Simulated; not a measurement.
# EuAg2Ge2, r2SCAN: a self-consistent calculation at fixed positions

Program: an electronic-structure code (development build), plane waves with its own PAW datasets. The cell is a slab in vacuum. It was generated, and needn't be a real material.

## Input

Lengths are in Å, energies in eV and positions fractional. Keys for the starting density, mixing and convergence are left out.

```yaml
crystal:
  lattice:
    - [4.347924, 0.0, 0.0]
    - [2.201217, 5.975572, 0.0]
    - [0.0, 0.0, 15.051272]
  atoms:
    - { symbol: Eu, position: [0.956844, 0.039715, 0.038196] }
    - { symbol: Ag, position: [0.140479, 0.744133, 0.229254] }
    - { symbol: Ag, position: [0.67507, 0.59808, 0.096222] }
    - { symbol: Ge, position: [0.326673, 0.353697, 0.135389] }
    - { symbol: Ge, position: [0.540166, 0.958393, 0.19466] }
kpoints:
  mp_grid: { grid: [5, 3, 1], shift: [0.5, 0.0, 0.0] }
magnetization:
  spin_polarized: true
scf:
  occupations: { method: fermi_dirac, width: 0.0122 }
hamiltonian:
  pseudopotentials: { kind: paw }
  xc: r2scan
basis:
  ecutwfc: 500
```

## Result

- Free energy: -32592.1656 eV per cell, -6518.4331 eV per atom (its zero depends on the PAW datasets)
- Energy extrapolated to zero smearing: -32592.1645 eV per cell
- Valence electrons: 83
- k-points at the start of the run: 8
- Spin: collinear
- Total spin moment of the cell: about 7.5 μB

Electrons near each atom are the smooth valence density's integral over a sphere (radii in Å: Eu 1.40, Ag 1.40, Ge 1.40). The spheres may overlap, only waves up to 11 Å⁻¹ are summed, and the values aren't ionic charges. The spin moments are the program's own, from other spheres that don't overlap.

| Atom | Electrons | Spin moment, μB |
|---|---|---|
| Eu 1 | 14.78 | 6.93 |
| Ag 2 | 18.07 | 0.01 |
| Ag 3 | 18.09 | 0.02 |
| Ge 4 | 12.88 | 0.07 |
| Ge 5 | 12.96 | 0.00 |

Long-wave Fourier components of the smooth valence density, as its integral over the cell times exp(-iG·r), in electrons:

| h k l | d, Å | Re | Im |
|---|---|---|---|
| 0 0 1 | 15.051 | 47.5 | -56.4 |
| 0 0 2 | 7.526 | -9.11 | -49.6 |
| 0 1 0 | 5.976 | 3.68 | 16.5 |
| 0 1 1 | 5.554 | 17.4 | 0.86 |
| 0 1 -1 | 5.554 | -16.0 | 2.00 |
| 0 0 3 | 5.017 | -20.4 | -10.5 |
| 0 1 2 | 4.680 | 2.98 | -9.83 |
| 0 1 -2 | 4.680 | -4.69 | -22.1 |
| 1 1 0 | 4.092 | 5.11 | 5.30 |
| 1 0 0 | 4.080 | -1.80 | -2.03 |
| 1 1 1 | 3.949 | 13.1 | -2.69 |
| 1 1 -1 | 3.949 | -4.59 | -5.26 |
| 1 0 1 | 3.938 | -8.11 | 12.6 |
| 1 0 -1 | 3.938 | 7.41 | 1.26 |

This state isn't known to be the ground state.
